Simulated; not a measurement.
# Li6N2, a composed functional: a self-consistent calculation at fixed positions

Program: an electronic-structure code (development build), plane waves with its own PAW datasets. The cell is strained, with displaced atoms. It was generated, and needn't be a real material.

## Input

Lengths are in Å, energies in eV and positions fractional. Keys for the starting density, mixing and convergence are left out.

```yaml
crystal:
  lattice:
    - [5.509141, 3.113567, -0.047132]
    - [-1.862607, 3.158982, -0.039063]
    - [-0.004258, -0.050063, 3.847993]
  atoms:
    - { symbol: Li, position: [0.998012, 0.002232, 0.526011] }
    - { symbol: Li, position: [0.491727, 0.528435, 0.503015] }
    - { symbol: Li, position: [0.151006, 0.53071, 0.004316] }
    - { symbol: Li, position: [0.661526, 0.014473, 0.022232] }
    - { symbol: Li, position: [0.339815, 0.015987, 0.996052] }
    - { symbol: Li, position: [0.842874, 0.545723, 0.01192] }
    - { symbol: "N", position: [0.990665, 0.983638, 0.010419] }
    - { symbol: "N", position: [0.513995, 0.505456, 0.982112] }
kpoints:
  mp_grid: { grid: [3, 5, 5], shift: [0.5, 0.5, 0.5] }
magnetization:
  spin_polarized: false
scf:
  occupations: { method: fermi_dirac }
  lower_state_search: "off"
hamiltonian:
  pseudopotentials: { kind: paw }
  xc:
    exchange: { pbe: { weight: 1.0, kappa: 1.008, mu: 0.1828 } }
    correlation: lyp
basis:
  ecutwfc: 420
```

## Result

- Free energy: -1993.6574 eV per cell, -249.2072 eV per atom (its zero depends on the PAW datasets)
- Energy extrapolated to zero smearing: -1993.6573 eV per cell
- Valence electrons: 28
- k-points at the start of the run: 38
- Spin: not polarised

Electrons near each atom are the smooth valence density's integral over a sphere (radii in Å: Li 1.40, N 1.02). The spheres may overlap, only waves up to 11 Å⁻¹ are summed, and the values aren't ionic charges.

| Atom | Electrons |
|---|---|
| Li 1 | 3.40 |
| Li 2 | 3.39 |
| Li 3 | 3.28 |
| Li 4 | 3.39 |
| Li 5 | 3.18 |
| Li 6 | 3.60 |
| N 7 | 4.80 |
| N 8 | 4.76 |

Long-wave Fourier components of the smooth valence density, as the integral over the cell of the density times exp(-iG·r), in electrons:

| h k l | d, Å | Re | Im |
|---|---|---|---|
| 1 0 0 | 6.327 | 0.19 | 0.69 |
| 0 0 1 | 3.847 | 13.0 | 0.14 |
| 0 1 0 | 3.666 | 0.12 | 1.52 |
| 1 0 -1 | 3.309 | -0.11 | 1.08 |
| 1 0 1 | 3.265 | 0.53 | 0.26 |
| 1 -1 0 | 3.198 | 7.48 | -0.62 |
| 2 0 0 | 3.163 | 8.30 | -0.02 |
| 1 1 0 | 3.147 | 7.00 | 0.65 |
| 0 1 -1 | 2.683 | 0.05 | 1.00 |
| 0 1 1 | 2.626 | 0.13 | 0.33 |
| 1 -1 1 | 2.473 | -1.04 | -0.71 |
| 1 1 -1 | 2.467 | -1.84 | 0.33 |
| 2 0 -1 | 2.462 | -0.34 | -0.98 |
| 1 -1 -1 | 2.446 | -1.34 | -1.97 |

This state isn't known to be the ground state.
